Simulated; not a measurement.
# Au2Rb2Se2, a composed functional: a self-consistent calculation at fixed positions

Program: an electronic-structure code (development build), plane waves with its own PAW datasets. The cell is strained, with displaced atoms. It was generated, and needn't be a real material.

## Input

Lengths are in Å, energies in eV and positions fractional. Keys for the starting density, mixing and convergence are left out.

```yaml
crystal:
  lattice:
    - [3.350666, 4.261572, 0.027921]
    - [3.571202, -4.441081, 0.064261]
    - [-0.091665, 0.029414, -6.994337]
  atoms:
    - { symbol: Au, position: [0.994992, 0.034929, 0.028226] }
    - { symbol: Au, position: [0.002075, 0.02395, 0.520753] }
    - { symbol: Rb, position: [0.339284, 0.627752, 0.753147] }
    - { symbol: Rb, position: [0.579848, 0.37953, 0.272492] }
    - { symbol: Se, position: [0.767875, 0.227567, 0.747488] }
    - { symbol: Se, position: [0.297287, 0.787859, 0.25924] }
kpoints:
  mp_grid: { grid: [2, 2, 2], shift: [0, 0, 0] }
magnetization:
  spin_polarized: false
scf:
  occupations: { method: fermi_dirac }
hamiltonian:
  pseudopotentials: { kind: paw }
  xc:
    exchange: pbe
    correlation: pbe
    exx: [{ coeff: 0.151, omega: 1.1 }, { coeff: 0.054 }]
basis:
  ecutwfc: 420
```

## Result

The hybrid ran on the mesh above. Its free energy and density were then corrected to a 4×3×3 mesh, by adding the change that a PBE run showed between the two meshes.

- Free energy: -43780.2337 eV per cell, -7296.7056 eV per atom (its zero depends on the PAW datasets)
- Valence electrons: 88
- k-points at the start of the run: 8
- Spin: not polarised

Electrons near each atom are the smooth valence density's integral over a sphere (radii in Å: Au 1.40, Rb 1.40, Se 1.40). The spheres may overlap, only waves up to 11 Å⁻¹ are summed, and the values aren't ionic charges.

| Atom | Electrons |
|---|---|
| Au 1 | 17.63 |
| Au 2 | 17.71 |
| Rb 3 | 7.46 |
| Rb 4 | 7.47 |
| Se 5 | 14.96 |
| Se 6 | 14.84 |

Long-wave Fourier components of the smooth valence density, as the integral over the cell of the density times exp(-iG·r), in electrons:

| h k l | d, Å | Re | Im |
|---|---|---|---|
| 0 0 1 | 6.992 | -2.13 | -0.77 |
| 0 1 0 | 5.551 | 27.8 | -6.01 |
| 1 0 0 | 5.281 | 20.3 | -1.70 |
| 0 1 -1 | 4.403 | -17.2 | 0.88 |
| 1 -1 0 | 4.347 | 3.57 | 10.0 |
| 0 1 1 | 4.294 | 17.2 | -2.58 |
| 1 0 -1 | 4.246 | 18.3 | -5.90 |
| 1 0 1 | 4.183 | -16.7 | 7.18 |
| 1 -1 1 | 3.704 | -11.7 | -0.81 |
| 1 -1 -1 | 3.680 | 12.1 | 5.17 |
| 0 0 2 | 3.496 | -8.42 | -5.41 |
| 1 1 0 | 3.457 | 57.0 | -8.01 |
| 1 1 -1 | 3.131 | 4.50 | -1.18 |
| 1 1 1 | 3.067 | -7.14 | 0.99 |

This state isn't known to be the ground state.
